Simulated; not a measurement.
# Te4Au2I2, a composed functional: a self-consistent calculation at fixed positions

Program: an electronic-structure code (development build), plane waves with its own PAW datasets. The cell is strained, with displaced atoms. It was generated, and needn't be a real material.

## Input

Lengths are in Å, energies in eV and positions fractional. Keys for the starting density, mixing and convergence are left out.

```yaml
crystal:
  lattice:
    - [4.21846, -0.013406, -0.00929]
    - [-0.041577, 13.008039, -0.006036]
    - [-0.010859, -0.002275, 4.848671]
  atoms:
    - { symbol: Te, position: [0.491405, 0.079218, 0.196532] }
    - { symbol: Te, position: [0.495037, 0.420864, 0.198213] }
    - { symbol: Te, position: [0.495621, 0.917759, 0.817447] }
    - { symbol: Te, position: [0.504783, 0.583168, 0.809882] }
    - { symbol: Au, position: [0.005037, 0.001737, 0.504311] }
    - { symbol: Au, position: [0.991561, 0.495242, 0.507397] }
    - { symbol: I, position: [0.000815, 0.245501, 0.72111] }
    - { symbol: I, position: [0.994139, 0.750731, 0.26275] }
kpoints:
  mp_grid: { grid: [3, 1, 2], shift: [0, 0, 0] }
magnetization:
  spin_polarized: false
scf:
  occupations: { method: fermi_dirac }
hamiltonian:
  pseudopotentials: { kind: paw }
  xc:
    exchange: pbe
    correlation: pbe
    exx: { coeff: 0.258, omega: 0.276 }
basis:
  ecutwfc: 420
```

## Result

The hybrid ran on the mesh above. Its free energy and density were then corrected to a 4×2×4 mesh, by adding the change that a PBE run showed between the two meshes.

- Free energy: -69278.3982 eV per cell, -8659.7998 eV per atom (its zero depends on the PAW datasets)
- Valence electrons: 136
- k-points at the start of the run: 4
- Spin: not polarised

Electrons near each atom are the smooth valence density's integral over a sphere (radii in Å: Te 1.40, Au 1.40, I 1.40). The spheres may overlap, only waves up to 11 Å⁻¹ are summed, and the values aren't ionic charges.

| Atom | Electrons |
|---|---|
| Te 1 | 13.95 |
| Te 2 | 13.94 |
| Te 3 | 13.93 |
| Te 4 | 13.92 |
| Au 5 | 17.80 |
| Au 6 | 17.80 |
| I 7 | 15.04 |
| I 8 | 15.04 |

Long-wave Fourier components of the smooth valence density, as its integral over the cell times exp(-iG·r), in electrons:

| h k l | d, Å | Re | Im |
|---|---|---|---|
| 0 1 0 | 13.008 | 0.59 | -0.15 |
| 0 2 0 | 6.504 | 33.0 | -0.16 |
| 0 0 1 | 4.849 | -16.7 | 0.33 |
| 0 1 -1 | 4.545 | -3.75 | 2.99 |
| 0 1 1 | 4.542 | 4.73 | 2.78 |
| 0 3 0 | 4.336 | -1.04 | -1.76 |
| 1 0 0 | 4.218 | 8.04 | -0.25 |
| 1 -1 0 | 4.020 | 1.39 | -0.99 |
| 1 1 0 | 4.005 | -0.57 | -3.03 |
| 0 2 -1 | 3.889 | -17.6 | -0.23 |
| 0 2 1 | 3.885 | -15.5 | 0.01 |
| 1 -2 0 | 3.550 | -19.0 | -0.57 |
| 1 2 0 | 3.529 | -18.4 | -0.55 |
| 0 4 0 | 3.252 | 28.9 | 2.09 |

This state isn't known to be the ground state.
